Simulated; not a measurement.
# BO4GeLi, a composed functional: a self-consistent calculation at fixed positions

Program: an electronic-structure code (development build), plane waves with its own PAW datasets. The cell is strained, with displaced atoms. It was generated, and needn't be a real material.

## Input

Lengths are in Å, energies in eV and positions fractional. Keys for the starting density, mixing and convergence are left out.

```yaml
crystal:
  lattice:
    - [-0.076521, 4.716555, -0.057282]
    - [4.657409, -0.076521, 0.070809]
    - [2.236169, 2.363924, -3.432034]
  atoms:
    - { symbol: B, position: [0.749077, 0.250418, 0.490946] }
    - { symbol: O, position: [0.411932, 0.299216, 0.73789] }
    - { symbol: O, position: [0.681883, 0.146782, 0.28036] }
    - { symbol: O, position: [0.837673, 0.962679, 0.750903] }
    - { symbol: O, position: [0.023822, 0.579208, 0.268731] }
    - { symbol: Ge, position: [0.010979, 0.989547, 0.008188] }
    - { symbol: Li, position: [0.496578, 0.508932, 0.01008] }
kpoints:
  mp_grid: { grid: [5, 5, 5], shift: [0.0, 0.5, 0.0] }
magnetization:
  spin_polarized: false
scf:
  occupations: { method: gaussian, width: 0.0134 }
  lower_state_search: "off"
hamiltonian:
  pseudopotentials: { kind: paw }
  xc: { exchange: { pbe: 0.2, rpw86: 0.8 }, correlation: pbesol }
basis:
  ecutwfc: 420
```

## Result

- Free energy: -6988.6719 eV per cell, -998.3817 eV per atom (its zero depends on the PAW datasets)
- Energy extrapolated to zero smearing: -6988.6719 eV per cell
- Valence electrons: 44
- k-points at the start of the run: 63
- Spin: not polarised

Electrons near each atom are the smooth valence density's integral over a sphere (radii in Å: B 1.15, O 0.95, Ge 1.40, Li 1.40). The spheres may overlap, only waves up to 11 Å⁻¹ are summed, and the values aren't ionic charges.

| Atom | Electrons |
|---|---|
| B 1 | 4.64 |
| O 2 | 5.86 |
| O 3 | 5.84 |
| O 4 | 5.79 |
| O 5 | 5.88 |
| Ge 6 | 14.49 |
| Li 7 | 3.08 |

Long-wave Fourier components of the smooth valence density, as the integral over the cell of the density times exp(-iG·r), in electrons:

| h k l | d, Å | Re | Im |
|---|---|---|---|
| 1 0 1 | 3.932 | 10.9 | -7.91 |
| 0 1 0 | 3.909 | 10.6 | -6.06 |
| 1 0 0 | 3.844 | 9.72 | 6.30 |
| 0 1 1 | 3.800 | 10.5 | 7.56 |
| 0 0 1 | 3.437 | 8.89 | -0.59 |
| 1 -1 0 | 3.366 | 8.32 | -1.50 |
| 1 1 1 | 3.260 | 8.39 | -0.39 |
| 1 -1 1 | 2.453 | 11.0 | 11.8 |
| 1 1 0 | 2.371 | 9.65 | 12.7 |
| 1 1 2 | 2.360 | 10.3 | -13.3 |
| 1 -1 -1 | 2.359 | 12.1 | -12.9 |
| 2 0 1 | 2.357 | -0.12 | -2.25 |
| 0 2 1 | 2.327 | 0.34 | 0.54 |
| 0 1 -1 | 2.081 | 4.71 | -1.19 |

This state isn't known to be the ground state.
